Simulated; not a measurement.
# Li4H4O8, r2SCAN: a self-consistent calculation at fixed positions

Program: an electronic-structure code (development build), plane waves with its own PAW datasets. The cell is a known structure type with other elements put in, at an estimated volume. It was generated, and needn't be a real material.

## Input

Lengths are in Å, energies in eV and positions fractional. Keys for the starting density, mixing and convergence are left out.

```yaml
crystal:
  lattice:
    - [5.175446, 0.0, 0.0]
    - [0.0, 5.230414, 0.0]
    - [-2.529956, 0.0, 4.601969]
  atoms:
    - { symbol: Li, position: [0.25, 0.625, 0.0] }
    - { symbol: Li, position: [0.75, 0.125, 0.5] }
    - { symbol: Li, position: [0.75, 0.375, 0.0] }
    - { symbol: Li, position: [0.25, 0.875, 0.5] }
    - { symbol: H, position: [0.25, 0.125, 0.0] }
    - { symbol: H, position: [0.75, 0.625, 0.5] }
    - { symbol: H, position: [0.75, 0.875, 0.0] }
    - { symbol: H, position: [0.25, 0.375, 0.5] }
    - { symbol: O, position: [0.0, 0.15, 0.2] }
    - { symbol: O, position: [0.0, 0.65, 0.3] }
    - { symbol: O, position: [0.0, 0.85, 0.8] }
    - { symbol: O, position: [0.0, 0.35, 0.7] }
    - { symbol: O, position: [0.45, 0.1, 0.75] }
    - { symbol: O, position: [0.55, 0.6, 0.75] }
    - { symbol: O, position: [0.55, 0.9, 0.25] }
    - { symbol: O, position: [0.45, 0.4, 0.25] }
kpoints:
  mp_grid: { grid: [4, 4, 4], shift: [0.5, 0.0, 0.5] }
magnetization:
  spin_polarized: false
scf:
  occupations: { method: gaussian, width: 0.0854 }
  lower_state_search: "off"
hamiltonian:
  pseudopotentials: { kind: paw }
  xc: r2scan
basis:
  ecutwfc: 500
```

## Result

- Free energy: -5405.8525 eV per cell, -337.8658 eV per atom (its zero depends on the PAW datasets)
- Energy extrapolated to zero smearing: -5405.8142 eV per cell
- Valence electrons: 64
- k-points at the start of the run: 24
- Spin: not polarised

Electrons near each atom are the smooth valence density's integral over a sphere (radii in Å: Li 1.40, H 0.66, O 0.95). The spheres may overlap, only waves up to 11 Å⁻¹ are summed, and the values aren't ionic charges.

| Atom | Electrons |
|---|---|
| Li 1 | 4.78 |
| Li 2 | 4.78 |
| Li 3 | 4.78 |
| Li 4 | 4.78 |
| H 5 | 0.32 |
| H 6 | 0.32 |
| H 7 | 0.32 |
| H 8 | 0.32 |
| O 9 | 5.36 |
| O 10 | 5.36 |
| O 11 | 5.36 |
| O 12 | 5.36 |
| O 13 | 5.37 |
| O 14 | 5.37 |
| O 15 | 5.37 |
| O 16 | 5.37 |

Long-wave Fourier components of the smooth valence density, as its integral over the cell times exp(-iG·r), in electrons:

| h k l | d, Å | Re | Im |
|---|---|---|---|
| 1 0 0 | 4.535 | 1.00 | 0.00 |
| 0 1 1 | 3.455 | -0.91 | 0.00 |
| 0 1 -1 | 3.455 | -0.91 | 0.00 |
| 1 1 0 | 3.426 | 0.93 | 0.00 |
| 1 -1 0 | 3.426 | -0.93 | 0.00 |
| 1 1 -1 | 3.405 | -1.29 | 0.00 |
| 1 -1 -1 | 3.405 | -1.29 | 0.00 |
| 1 0 -2 | 2.625 | 2.21 | 0.00 |
| 1 1 1 | 2.366 | 6.21 | 0.00 |
| 1 -1 1 | 2.366 | 6.21 | 0.00 |
| 1 1 -2 | 2.346 | 13.3 | 0.00 |
| 1 -1 -2 | 2.346 | -13.3 | 0.00 |
| 2 1 -1 | 2.319 | 13.3 | 0.00 |
| 2 -1 -1 | 2.319 | 13.3 | 0.00 |

This state isn't known to be the ground state.
